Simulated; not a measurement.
# Na6Al2P4, r2SCAN: a self-consistent calculation at fixed positions

Program: an electronic-structure code (development build), plane waves with its own PAW datasets. The cell is a slab in vacuum. It was generated, and needn't be a real material.

## Input

Lengths are in Å, energies in eV and positions fractional. Keys for the starting density, mixing and convergence are left out.

```yaml
crystal:
  lattice:
    - [6.253401, 0.0, 0.0]
    - [3.155559, 7.27054, 0.0]
    - [0.0, 0.0, 22.4730662]
  atoms:
    - { symbol: Na, position: [0.13844, 0.219576, 0.51427055] }
    - { symbol: Na, position: [0.656435, 0.19725, 0.51410295] }
    - { symbol: Al, position: [0.254585, 0.007481, 0.39005164] }
    - { symbol: Al, position: [0.734956, 0.016375, 0.37823054] }
    - { symbol: P, position: [0.019858, 0.944168, 0.45519904] }
    - { symbol: P, position: [0.749702, 0.503514, 0.57081598] }
    - { symbol: P, position: [0.390698, 0.262749, 0.40337963] }
    - { symbol: P, position: [0.415926, 0.181977, 0.62176946] }
    - { symbol: Na, position: [0.178802, 0.656742, 0.54200914] }
    - { symbol: Na, position: [0.61856, 0.780621, 0.48009823] }
    - { symbol: Na, position: [0.185828, 0.629966, 0.37888207] }
    - { symbol: Na, position: [0.793242, 0.402798, 0.38010132] }
kpoints:
  mp_grid: { grid: [3, 3, 1], shift: [0.0, 0.0, 0.0] }
magnetization:
  spin_polarized: false
scf:
  occupations: { method: fermi_dirac, width: 0.0161 }
  lower_state_search: "off"
hamiltonian:
  pseudopotentials: { kind: paw }
  xc: r2scan
efield:
  axis: 3
  dipole_correction: true
  amplitude: -0.193
basis:
  ecutwfc: 500
```

## Result

- Free energy: -13045.3680 eV per cell, -1087.1140 eV per atom (its zero depends on the PAW datasets)
- Energy extrapolated to zero smearing: -13045.3627 eV per cell
- Valence electrons: 80
- k-points at the start of the run: 5
- Spin: not polarised

Electrons near each atom are the smooth valence density's integral over a sphere (radii in Å: Na 1.40, Al 1.40, P 1.39). The spheres may overlap, only waves up to 11 Å⁻¹ are summed, and the values aren't ionic charges.

| Atom | Electrons |
|---|---|
| Na 1 | 8.32 |
| Na 2 | 8.35 |
| Al 3 | 1.99 |
| Al 4 | 2.00 |
| P 5 | 4.63 |
| P 6 | 3.98 |
| P 7 | 4.48 |
| P 8 | 3.83 |
| Na 9 | 8.15 |
| Na 10 | 8.24 |
| Na 11 | 8.26 |
| Na 12 | 8.14 |

Long-wave Fourier components of the smooth valence density, as the integral over the cell of the density times exp(-iG·r), in electrons:

| h k l | d, Å | Re | Im |
|---|---|---|---|
| 0 0 1 | 22.473 | -69.2 | -11.8 |
| 0 0 2 | 11.236 | 43.3 | 15.7 |
| 0 0 3 | 7.491 | -16.4 | -9.28 |
| 0 1 0 | 7.271 | -5.41 | -6.74 |
| 0 1 1 | 6.918 | 5.38 | 8.15 |
| 0 1 -1 | 6.918 | 1.38 | 2.59 |
| 0 1 2 | 6.104 | -0.98 | -5.16 |
| 0 1 -2 | 6.104 | 4.85 | 0.56 |
| 1 1 0 | 5.753 | 1.46 | 4.41 |
| 1 0 0 | 5.736 | 0.72 | -1.81 |
| 0 0 4 | 5.618 | 0.85 | -3.94 |
| 1 1 1 | 5.573 | -1.06 | -7.29 |
| 1 1 -1 | 5.573 | -0.92 | 0.80 |
| 1 0 1 | 5.558 | 0.18 | -2.25 |

This state isn't known to be the ground state.
